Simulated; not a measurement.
# Li2Ge2Se8Cd2, a composed functional: a self-consistent calculation at fixed positions

Program: an electronic-structure code (development build), plane waves with its own PAW datasets. The cell is a known structure type with other elements put in, at an estimated volume. It was generated, and needn't be a real material.

## Input

Lengths are in Å, energies in eV and positions fractional. Keys for the starting density, mixing and convergence are left out.

```yaml
crystal:
  lattice:
    - [-10.348784, 0.0, 0.0]
    - [0.0, -5.114239, 3.211708]
    - [0.0, 5.114239, 3.211708]
  atoms:
    - { symbol: Li, position: [0.5, 0.64195, 0.64195] }
    - { symbol: Li, position: [0.0, 0.64195, 0.64195] }
    - { symbol: Ge, position: [0.25, 0.93498, 0.37542] }
    - { symbol: Ge, position: [0.75, 0.37542, 0.93498] }
    - { symbol: Se, position: [0.25, 0.33542, 0.46238] }
    - { symbol: Se, position: [0.75, 0.46238, 0.33542] }
    - { symbol: Se, position: [0.42509, 0.71081, 0.17155] }
    - { symbol: Se, position: [0.57491, 0.17155, 0.71081] }
    - { symbol: Se, position: [0.07491, 0.71081, 0.17155] }
    - { symbol: Se, position: [0.92509, 0.17155, 0.71081] }
    - { symbol: Se, position: [0.75, 0.75185, 0.92877] }
    - { symbol: Se, position: [0.25, 0.92877, 0.75185] }
    - { symbol: Cd, position: [0.25, 0.3709, 0.03446] }
    - { symbol: Cd, position: [0.75, 0.03446, 0.3709] }
kpoints:
  mp_grid: { grid: [2, 4, 4], shift: [0.5, 0.0, 0.0] }
magnetization:
  spin_polarized: false
scf:
  occupations: { method: fermi_dirac }
  lower_state_search: "off"
hamiltonian:
  pseudopotentials: { kind: paw }
  xc: { exchange: slater, correlation: pbe }
basis:
  ecutwfc: 420
```

## Result

- Free energy: -67650.1643 eV per cell, -4832.1546 eV per atom (its zero depends on the PAW datasets)
- Energy extrapolated to zero smearing: -67650.0034 eV per cell
- Valence electrons: 202
- k-points at the start of the run: 7
- Spin: not polarised

Electrons near each atom are the smooth valence density's integral over a sphere (radii in Å: Li 1.40, Ge 1.40, Se 1.40, Cd 1.40). The spheres may overlap, only waves up to 11 Å⁻¹ are summed, and the values aren't ionic charges.

| Atom | Electrons |
|---|---|
| Li 1 | 2.35 |
| Li 2 | 2.35 |
| Ge 3 | 13.51 |
| Ge 4 | 13.51 |
| Se 5 | 15.02 |
| Se 6 | 15.02 |
| Se 7 | 14.99 |
| Se 8 | 14.99 |
| Se 9 | 14.99 |
| Se 10 | 14.99 |
| Se 11 | 15.05 |
| Se 12 | 15.05 |
| Cd 13 | 18.87 |
| Cd 14 | 18.87 |

Long-wave Fourier components of the smooth valence density, as its integral over the cell times exp(-iG·r), in electrons:

| h k l | d, Å | Re | Im |
|---|---|---|---|
| 0 0 1 | 5.440 | 3.00 | -9.19 |
| 0 1 0 | 5.440 | 3.00 | -9.19 |
| 2 0 0 | 5.174 | -76.3 | 0.00 |
| 0 1 -1 | 5.114 | -57.2 | 0.00 |
| 1 0 1 | 4.815 | -10.9 | 0.57 |
| 1 0 -1 | 4.815 | 10.9 | 0.57 |
| 1 1 0 | 4.815 | 10.9 | -0.57 |
| 1 -1 0 | 4.815 | -10.9 | -0.57 |
| 1 1 -1 | 4.585 | -18.7 | 0.00 |
| 1 -1 1 | 4.585 | 18.7 | 0.00 |
| 2 0 1 | 3.749 | 1.24 | 17.8 |
| 2 0 -1 | 3.749 | 1.24 | -17.8 |
| 2 1 0 | 3.749 | 1.24 | 17.8 |
| 2 -1 0 | 3.749 | 1.24 | -17.8 |

This state isn't known to be the ground state.
